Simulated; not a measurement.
# NiYLi3Bi2, PBE: a self-consistent calculation at fixed positions

Program: an electronic-structure code (development build), plane waves with its own PAW datasets. The cell is a stack of two films. It was generated, and needn't be a real material.

## Input

Lengths are in Å, energies in eV and positions fractional. Keys for the starting density, mixing and convergence are left out.

```yaml
crystal:
  lattice:
    - [3.667109, -0.09799, 0.014219]
    - [1.748692, 3.052969, 0.030669]
    - [0.045552, 0.087153, 11.690953]
  atoms:
    - { symbol: Ni, position: [0.583946, 0.488548, 0.066536] }
    - { symbol: "Y", position: [0.303256, 0.106398, 0.207824] }
    - { symbol: Li, position: [0.947494, 0.847373, 0.369251] }
    - { symbol: Li, position: [0.604403, 0.492288, 0.891159] }
    - { symbol: Li, position: [0.253266, 0.152679, 0.643103] }
    - { symbol: Bi, position: [0.885254, 0.814379, 0.765815] }
    - { symbol: Bi, position: [0.602003, 0.459511, 0.507875] }
kpoints:
  mp_grid: { grid: [6, 6, 2], shift: [0.0, 0.5, 0.0] }
magnetization:
  spin_polarized: true
scf:
  occupations: { method: fermi_dirac, width: 0.031 }
hamiltonian:
  pseudopotentials: { kind: paw }
  xc: pbe
basis:
  ecutwfc: 420
```

## Result

- Free energy: -35092.9898 eV per cell, -5013.2843 eV per atom (its zero depends on the PAW datasets)
- Energy extrapolated to zero smearing: -35092.9860 eV per cell
- Valence electrons: 68
- k-points at the start of the run: 36
- Spin: collinear, with every site's spin moment under 0.01 μB

Electrons near each atom are the smooth valence density's integral over a sphere (radii in Å: Ni 1.38, Y 1.40, Li 1.40, Bi 1.40). The spheres may overlap, only waves up to 11 Å⁻¹ are summed, and the values aren't ionic charges.

| Atom | Electrons |
|---|---|
| Ni 1 | 17.47 |
| Y 2 | 9.05 |
| Li 3 | 3.10 |
| Li 4 | 3.37 |
| Li 5 | 3.44 |
| Bi 6 | 13.06 |
| Bi 7 | 12.97 |

Long-wave Fourier components of the smooth valence density, as its integral over the cell times exp(-iG·r), in electrons:

| h k l | d, Å | Re | Im |
|---|---|---|---|
| 0 0 1 | 11.690 | 4.48 | -0.25 |
| 0 0 2 | 5.845 | 3.58 | -13.0 |
| 0 0 3 | 3.897 | -10.4 | -16.4 |
| 1 0 0 | 3.231 | -14.2 | 12.3 |
| 1 0 -1 | 3.115 | -0.02 | -7.87 |
| 1 0 1 | 3.114 | -13.1 | 12.5 |
| 0 1 0 | 3.098 | -14.0 | 1.01 |
| 1 1 0 | 3.081 | 13.3 | -4.61 |
| 0 1 1 | 3.006 | -14.5 | 4.07 |
| 1 1 1 | 2.990 | -5.43 | -7.37 |
| 0 1 -1 | 2.984 | 2.04 | -2.42 |
| 1 1 -1 | 2.969 | 13.9 | -0.35 |
| 0 0 4 | 2.922 | 10.4 | -12.0 |
| 1 0 -2 | 2.828 | -16.5 | -2.74 |

This state isn't known to be the ground state.
